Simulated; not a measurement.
# ReRbKCl6, a composed functional: a self-consistent calculation at fixed positions

Program: an electronic-structure code (development build), plane waves with its own PAW datasets. The cell is a crystal's, with a point defect. It was generated, and needn't be a real material.

## Input

Lengths are in Å, energies in eV and positions fractional. Keys for the starting density, mixing and convergence are left out.

```yaml
crystal:
  lattice:
    - [-0.022809, 4.816948, 4.817093]
    - [4.845743, -0.079639, 4.873922]
    - [4.76964, 4.797675, -0.003536]
  atoms:
    - { symbol: Re, position: [0.002714, 0.998933, 0.001504] }
    - { symbol: Rb, position: [0.255588, 0.252532, 0.255255] }
    - { symbol: K, position: [0.766517, 0.763753, 0.741337] }
    - { symbol: Cl, position: [0.769667, 0.230705, 0.227659] }
    - { symbol: Cl, position: [0.259125, 0.746174, 0.205962] }
    - { symbol: Cl, position: [0.244293, 0.722513, 0.770747] }
    - { symbol: Cl, position: [0.781771, 0.228218, 0.762238] }
    - { symbol: Cl, position: [0.206856, 0.265794, 0.749437] }
    - { symbol: Cl, position: [0.752668, 0.745859, 0.243664] }
kpoints:
  mp_grid: { grid: [3, 3, 3], shift: [0.0, 0.5, 0.0] }
magnetization:
  spin_polarized: false
scf:
  occupations: { method: fermi_dirac }
  lower_state_search: "off"
hamiltonian:
  pseudopotentials: { kind: paw }
  xc: { exchange: rpbe, correlation: lyp }
basis:
  ecutwfc: 420
```

## Result

- Free energy: -22201.9726 eV per cell, -2466.8858 eV per atom (its zero depends on the PAW datasets)
- Energy extrapolated to zero smearing: -22201.8137 eV per cell
- Valence electrons: 75
- k-points at the start of the run: 14
- Spin: not polarised

Electrons near each atom are the smooth valence density's integral over a sphere (radii in Å: Re 1.40, Rb 1.40, K 1.40, Cl 1.28). The spheres may overlap, only waves up to 11 Å⁻¹ are summed, and the values aren't ionic charges.

| Atom | Electrons |
|---|---|
| Re 1 | 13.92 |
| Rb 2 | 7.47 |
| K 3 | 7.80 |
| Cl 4 | 6.38 |
| Cl 5 | 6.35 |
| Cl 6 | 6.27 |
| Cl 7 | 6.38 |
| Cl 8 | 6.33 |
| Cl 9 | 6.26 |

Long-wave Fourier components of the smooth valence density, as its integral over the cell times exp(-iG·r), in electrons:

| h k l | d, Å | Re | Im |
|---|---|---|---|
| 0 1 0 | 5.668 | 12.4 | 0.54 |
| 1 0 0 | 5.580 | 16.1 | 0.17 |
| 0 0 1 | 5.550 | 15.3 | 0.51 |
| 1 1 1 | 5.545 | 15.0 | -0.23 |
| 1 1 0 | 4.847 | 9.14 | 1.12 |
| 1 0 1 | 4.846 | 9.31 | 1.94 |
| 0 1 1 | 4.818 | 8.99 | 0.62 |
| 1 -1 0 | 3.452 | 11.5 | 4.25 |
| 0 1 -1 | 3.448 | 11.3 | 1.25 |
| 1 2 1 | 3.436 | 11.3 | -3.55 |
| 2 1 1 | 3.406 | 11.7 | -3.03 |
| 1 0 -1 | 3.399 | 11.2 | -3.26 |
| 1 1 2 | 3.382 | 11.9 | -2.29 |
| 1 -1 1 | 2.950 | 3.78 | 0.74 |

This state isn't known to be the ground state.
